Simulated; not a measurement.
# Si4Pr2, PBE: a self-consistent calculation at fixed positions

Program: an electronic-structure code (development build), plane waves with its own PAW datasets. The cell is strained, with displaced atoms. It was generated, and needn't be a real material.

## Input

Lengths are in Å, energies in eV and positions fractional. Keys for the starting density, mixing and convergence are left out.

```yaml
crystal:
  lattice:
    - [-0.025037, 4.195467, 0.055732]
    - [4.31038, -0.025037, 0.01243]
    - [2.12219, 1.993382, -6.588263]
  atoms:
    - { symbol: Si, position: [0.494474, 0.413541, 0.142905] }
    - { symbol: Si, position: [0.245057, 0.692102, 0.655725] }
    - { symbol: Si, position: [0.39346, 0.85354, 0.323771] }
    - { symbol: Si, position: [0.599652, 0.576928, 0.825518] }
    - { symbol: Pr, position: [0.016103, 0.011925, 0.023883] }
    - { symbol: Pr, position: [0.775792, 0.282303, 0.479067] }
kpoints:
  mp_grid: { grid: [5, 5, 3], shift: [0.5, 0.5, 0.5] }
magnetization:
  spin_polarized: false
scf:
  occupations: { method: fermi_dirac }
  lower_state_search: "off"
hamiltonian:
  pseudopotentials: { kind: paw }
  xc: pbe
basis:
  ecutwfc: 420
```

## Result

- Free energy: -16414.3147 eV per cell, -2735.7191 eV per atom (its zero depends on the PAW datasets)
- Energy extrapolated to zero smearing: -16413.9427 eV per cell
- Valence electrons: 42
- k-points at the start of the run: 38
- Spin: not polarised

Electrons near each atom are the smooth valence density's integral over a sphere (radii in Å: Si 1.40, Pr 1.40). The spheres may overlap, only waves up to 11 Å⁻¹ are summed, and the values aren't ionic charges.

| Atom | Electrons |
|---|---|
| Si 1 | 3.78 |
| Si 2 | 3.71 |
| Si 3 | 3.72 |
| Si 4 | 3.79 |
| Pr 5 | 10.51 |
| Pr 6 | 10.49 |

Long-wave Fourier components of the smooth valence density, as its integral over the cell times exp(-iG·r), in electrons:

| h k l | d, Å | Re | Im |
|---|---|---|---|
| 0 0 1 | 6.620 | 0.21 | -2.90 |
| 0 1 0 | 4.106 | 3.30 | -5.00 |
| 0 1 1 | 4.091 | 4.46 | 2.13 |
| 1 0 0 | 4.030 | 3.89 | 4.85 |
| 1 0 1 | 3.967 | 5.51 | -6.04 |
| 0 0 2 | 3.310 | 9.69 | -0.67 |
| 0 1 -1 | 3.093 | 7.53 | 5.88 |
| 1 0 -1 | 3.083 | 3.59 | -4.81 |
| 0 1 2 | 3.074 | 5.42 | -7.93 |
| 1 -1 0 | 3.024 | -0.05 | -0.44 |
| 1 0 2 | 3.000 | 4.73 | 3.40 |
| 1 1 1 | 2.988 | 0.11 | 0.25 |
| 1 -1 -1 | 2.767 | 11.7 | -0.64 |
| 1 1 0 | 2.748 | 11.2 | -3.39 |

This state isn't known to be the ground state.
